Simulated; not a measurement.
# Rh2Si2Sm, PBE: a self-consistent calculation at fixed positions

Program: an electronic-structure code (development build), plane waves with its own PAW datasets. The cell is a known structure type with other elements put in, then strained and with its atoms displaced. It was generated, and needn't be a real material.

## Input

Lengths are in Å, energies in eV and positions fractional. Keys for the starting density, mixing and convergence are left out.

```yaml
crystal:
  lattice:
    - [0.01473, 4.099202, 0.071201]
    - [4.129193, 0.01473, 0.02652]
    - [2.038635, 1.96749, -5.120271]
  atoms:
    - { symbol: Rh, position: [0.721021, 0.244372, 0.500528] }
    - { symbol: Rh, position: [0.261904, 0.759917, 0.491527] }
    - { symbol: Si, position: [0.354146, 0.364281, 0.255147] }
    - { symbol: Si, position: [0.623275, 0.635755, 0.756055] }
    - { symbol: Sm, position: [0.006706, 0.001701, 0.985769] }
kpoints:
  mp_grid: { grid: [5, 5, 4], shift: [0.5, 0.0, 0.5] }
magnetization:
  spin_polarized: false
scf:
  occupations: { method: fermi_dirac }
  lower_state_search: "off"
hamiltonian:
  pseudopotentials: { kind: paw }
  xc: pbe
basis:
  ecutwfc: 420
```

## Result

- Free energy: -22322.5760 eV per cell, -4464.5152 eV per atom (its zero depends on the PAW datasets)
- Energy extrapolated to zero smearing: -22322.1565 eV per cell
- Valence electrons: 58
- k-points at the start of the run: 50
- Spin: not polarised

Electrons near each atom are the smooth valence density's integral over a sphere (radii in Å: Rh 1.40, Si 1.40, Sm 1.40). The spheres may overlap, only waves up to 11 Å⁻¹ are summed, and the values aren't ionic charges.

| Atom | Electrons |
|---|---|
| Rh 1 | 16.48 |
| Rh 2 | 16.47 |
| Si 3 | 3.77 |
| Si 4 | 3.67 |
| Sm 5 | 13.67 |

Long-wave Fourier components of the smooth valence density, as the integral over the cell of the density times exp(-iG·r), in electrons:

| h k l | d, Å | Re | Im |
|---|---|---|---|
| 0 0 1 | 5.167 | -16.3 | 0.40 |
| 1 0 0 | 3.855 | 4.92 | -0.80 |
| 0 1 0 | 3.851 | 9.48 | -0.12 |
| 0 1 1 | 3.817 | 7.27 | 0.93 |
| 1 0 1 | 3.764 | 10.3 | 0.59 |
| 1 1 1 | 2.918 | -10.3 | -0.98 |
| 1 -1 0 | 2.898 | -10.5 | -1.52 |
| 1 0 -1 | 2.683 | 11.7 | -0.81 |
| 0 1 -1 | 2.662 | 7.17 | -0.66 |
| 0 1 2 | 2.628 | 8.12 | 1.19 |
| 1 0 2 | 2.593 | 6.81 | 0.86 |
| 0 0 2 | 2.583 | 24.3 | 2.33 |
| 1 1 0 | 2.578 | 25.3 | 0.34 |
| 1 -1 -1 | 2.545 | 25.3 | -0.09 |

This state isn't known to be the ground state. Spin polarisation was switched off, and a magnetic state may lie much lower.
